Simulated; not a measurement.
# ZnNi3N, PBE0: a self-consistent calculation at fixed positions

Program: an electronic-structure code (development build), plane waves with its own PAW datasets. The cell is a known structure type with other elements put in, then strained and with its atoms displaced. It was generated, and needn't be a real material.

## Input

Lengths are in Å, energies in eV and positions fractional. Keys for the starting density, mixing and convergence are left out.

```yaml
crystal:
  lattice:
    - [3.699247, 0.017839, 0.01661]
    - [0.017839, 3.671031, -0.023243]
    - [0.01661, -0.023243, 3.669001]
  atoms:
    - { symbol: Zn, position: [0.007264, 0.917621, 0.00188] }
    - { symbol: Ni, position: [0.041356, 0.532846, 0.502123], spin: 2.0 }
    - { symbol: Ni, position: [0.540113, 0.960938, 0.539814], spin: 2.0 }
    - { symbol: Ni, position: [0.483892, 0.495089, 0.027797], spin: 2.0 }
    - { symbol: "N", position: [0.519015, 0.495793, 0.491095] }
kpoints:
  mp_grid: { grid: [5, 5, 5], shift: [0, 0, 0] }
magnetization:
  spin_polarized: true
scf:
  occupations: { method: fermi_dirac, width: 0.0161 }
hamiltonian:
  pseudopotentials: { kind: paw }
  xc: pbe0
basis:
  ecutwfc: 420
```

## Result

- Free energy: -21216.0501 eV per cell, -4243.2100 eV per atom (its zero depends on the PAW datasets)
- Energy extrapolated to zero smearing: -21216.0500 eV per cell
- Valence electrons: 71
- k-points at the start of the run: 63
- Spin: collinear, with every site's spin moment under 0.01 μB

Electrons near each atom are the smooth valence density's integral over a sphere (radii in Å: Zn 1.40, Ni 1.38, N 1.02). The spheres may overlap, only waves up to 11 Å⁻¹ are summed, and the values aren't ionic charges.

| Atom | Electrons |
|---|---|
| Zn 1 | 11.62 |
| Ni 2 | 18.67 |
| Ni 3 | 18.69 |
| Ni 4 | 18.73 |
| N 5 | 5.42 |

Long-wave Fourier components of the smooth valence density, as its integral over the cell times exp(-iG·r), in electrons:

| h k l | d, Å | Re | Im |
|---|---|---|---|
| 1 0 0 | 3.699 | -9.22 | -1.61 |
| 0 1 0 | 3.671 | -10.6 | 10.8 |
| 0 0 1 | 3.669 | -9.04 | 0.97 |
| 1 1 0 | 2.618 | -1.65 | 10.8 |
| 1 0 1 | 2.617 | -3.14 | -2.37 |
| 0 1 -1 | 2.611 | -1.55 | -7.27 |
| 1 0 -1 | 2.593 | -1.24 | -1.19 |
| 1 -1 0 | 2.593 | -1.76 | 3.05 |
| 0 1 1 | 2.579 | -3.21 | 3.15 |
| 1 1 -1 | 2.134 | 34.9 | 4.66 |
| 1 -1 1 | 2.133 | 33.5 | -12.9 |
| 1 1 1 | 2.129 | 35.3 | -5.33 |
| 1 -1 -1 | 2.102 | 35.6 | -3.50 |
| 2 0 0 | 1.849 | 34.5 | -8.66 |

This state isn't known to be the ground state.
